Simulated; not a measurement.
# Nd2Pd2P2, PBE +U: a self-consistent calculation at fixed positions

Program: an electronic-structure code (development build), plane waves with its own PAW datasets. The cell is strained, with displaced atoms. It was generated, and needn't be a real material.

## Input

Lengths are in Å, energies in eV and positions fractional. Keys for the starting density, mixing and convergence are left out.

```yaml
crystal:
  lattice:
    - [2.064294, 3.582203, -0.01843]
    - [-2.090196, 3.597157, -0.019829]
    - [0.002547, -0.040192, 7.566199]
  atoms:
    - { symbol: Nd, position: [0.954881, 0.040159, 0.485504], spin: 3.0 }
    - { symbol: Nd, position: [0.981666, 0.049856, 0.976447], spin: 3.0 }
    - { symbol: Pd, position: [0.680246, 0.658897, 0.770042], spin: 1.0 }
    - { symbol: Pd, position: [0.258987, 0.386272, 0.246049], spin: 1.0 }
    - { symbol: P, position: [0.302542, 0.339242, 0.756165] }
    - { symbol: P, position: [0.663328, 0.665631, 0.254027] }
kpoints:
  mp_grid: { grid: [5, 5, 3], shift: [0.0, 0.5, 0.0] }
magnetization:
  spin_polarized: true
scf:
  occupations: { method: cold, width: 0.1403 }
hamiltonian:
  pseudopotentials: { kind: paw }
  xc: pbe
  hubbard:
    projectors: all-electron-ortho-atomic
    sites:
      - { species: Nd, l: f, u_eff: 7.45 }
      - { species: Pd, l: d, u_eff: 2.41 }
basis:
  ecutwfc: 420
```

## Result

- Free energy: -30122.0753 eV per cell, -5020.3459 eV per atom (its zero depends on the PAW datasets)
- Energy extrapolated to zero smearing: -30122.0738 eV per cell
- Valence electrons: 74
- k-points at the start of the run: 38
- Spin: collinear
- Total spin moment of the cell: about 6.1 μB

Electrons near each atom are the smooth valence density's integral over a sphere (radii in Å: Nd 1.40, Pd 1.40, P 1.39). The spheres may overlap, only waves up to 11 Å⁻¹ are summed, and the values aren't ionic charges. The spin moments are the program's own, from other spheres that don't overlap.

| Atom | Electrons | Spin moment, μB |
|---|---|---|
| Nd 1 | 11.49 | 3.00 |
| Nd 2 | 11.59 | 2.97 |
| Pd 3 | 17.78 | -0.02 |
| Pd 4 | 17.77 | -0.02 |
| P 5 | 4.98 | -0.03 |
| P 6 | 5.04 | -0.02 |

Long-wave Fourier components of the smooth valence density, as its integral over the cell times exp(-iG·r), in electrons:

| h k l | d, Å | Re | Im |
|---|---|---|---|
| 0 0 1 | 7.566 | 2.50 | 0.54 |
| 0 0 2 | 3.783 | -16.0 | 7.08 |
| 0 1 0 | 3.607 | -4.57 | -1.98 |
| 1 1 0 | 3.590 | -2.23 | -2.34 |
| 1 0 0 | 3.585 | 7.02 | 1.67 |
| 0 1 -1 | 3.263 | 13.4 | -2.45 |
| 1 1 -1 | 3.256 | -18.1 | -3.68 |
| 0 1 1 | 3.248 | -15.8 | 3.60 |
| 1 0 -1 | 3.245 | 19.2 | 3.50 |
| 1 0 1 | 3.233 | -20.1 | -3.90 |
| 1 1 1 | 3.230 | 15.7 | -1.46 |
| 0 1 -2 | 2.618 | 26.3 | -5.87 |
| 1 1 -2 | 2.618 | 20.4 | -1.71 |
| 1 0 -2 | 2.608 | 19.1 | 2.05 |

This state isn't known to be the ground state. An open f shell has many self-consistent states, and a run often ends in a higher one.
